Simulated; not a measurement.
# Be2Se2, PBE0: a self-consistent calculation at fixed positions

Program: an electronic-structure code (development build), plane waves with its own PAW datasets. The cell is strained, with displaced atoms. It was generated, and needn't be a real material.

## Input

Lengths are in Å, energies in eV and positions fractional. Keys for the starting density, mixing and convergence are left out.

```yaml
crystal:
  lattice:
    - [-2.566174, 0.007172, 2.563603]
    - [2.55471, -0.003138, 2.552139]
    - [-0.010311, 5.138988, 0.004034]
  atoms:
    - { symbol: Be, position: [0.984713, 0.015645, 0.991375] }
    - { symbol: Be, position: [0.45245, 0.532688, 0.478913] }
    - { symbol: Se, position: [0.992603, 0.490855, 0.256783] }
    - { symbol: Se, position: [0.503501, 0.981501, 0.755872] }
kpoints:
  mp_grid: { grid: [4, 4, 2], shift: [0, 0, 0] }
magnetization:
  spin_polarized: false
scf:
  occupations: { method: fermi_dirac, width: 0.0347 }
hamiltonian:
  pseudopotentials: { kind: paw }
  xc: pbe0
basis:
  ecutwfc: 420
```

## Result

The hybrid ran on the mesh above. Its free energy and density were then corrected to a 5×5×4 mesh, by adding the change that a PBE run showed between the two meshes.

- Free energy: -11130.0674 eV per cell, -2782.5169 eV per atom (its zero depends on the PAW datasets)
- Valence electrons: 36
- k-points at the start of the run: 20
- Spin: not polarised

Electrons near each atom are the smooth valence density's integral over a sphere (radii in Å: Be 1.31, Se 1.40). The spheres may overlap, only waves up to 11 Å⁻¹ are summed, and the values aren't ionic charges.

| Atom | Electrons |
|---|---|
| Be 1 | 2.18 |
| Be 2 | 2.25 |
| Se 3 | 15.33 |
| Se 4 | 15.28 |

Long-wave Fourier components of the smooth valence density, as its integral over the cell times exp(-iG·r), in electrons:

| h k l | d, Å | Re | Im |
|---|---|---|---|
| 0 0 1 | 5.139 | -0.07 | -0.07 |
| 1 0 0 | 3.627 | 0.02 | 0.66 |
| 0 1 0 | 3.611 | -0.05 | 0.80 |
| 1 0 1 | 2.969 | 0.40 | -21.5 |
| 1 0 -1 | 2.958 | -0.08 | 21.7 |
| 0 1 -1 | 2.957 | 3.75 | -21.7 |
| 0 1 1 | 2.952 | 0.02 | 21.6 |
| 0 0 2 | 2.570 | -18.9 | 1.69 |
| 1 -1 0 | 2.560 | -18.8 | 1.69 |
| 1 1 0 | 2.558 | -18.8 | -1.90 |
| 1 -1 1 | 2.295 | -1.02 | 0.05 |
| 1 1 1 | 2.291 | -0.01 | -0.02 |
| 1 1 -1 | 2.288 | 0.12 | 0.01 |
| 1 -1 -1 | 2.288 | 1.19 | -0.10 |

This state isn't known to be the ground state.
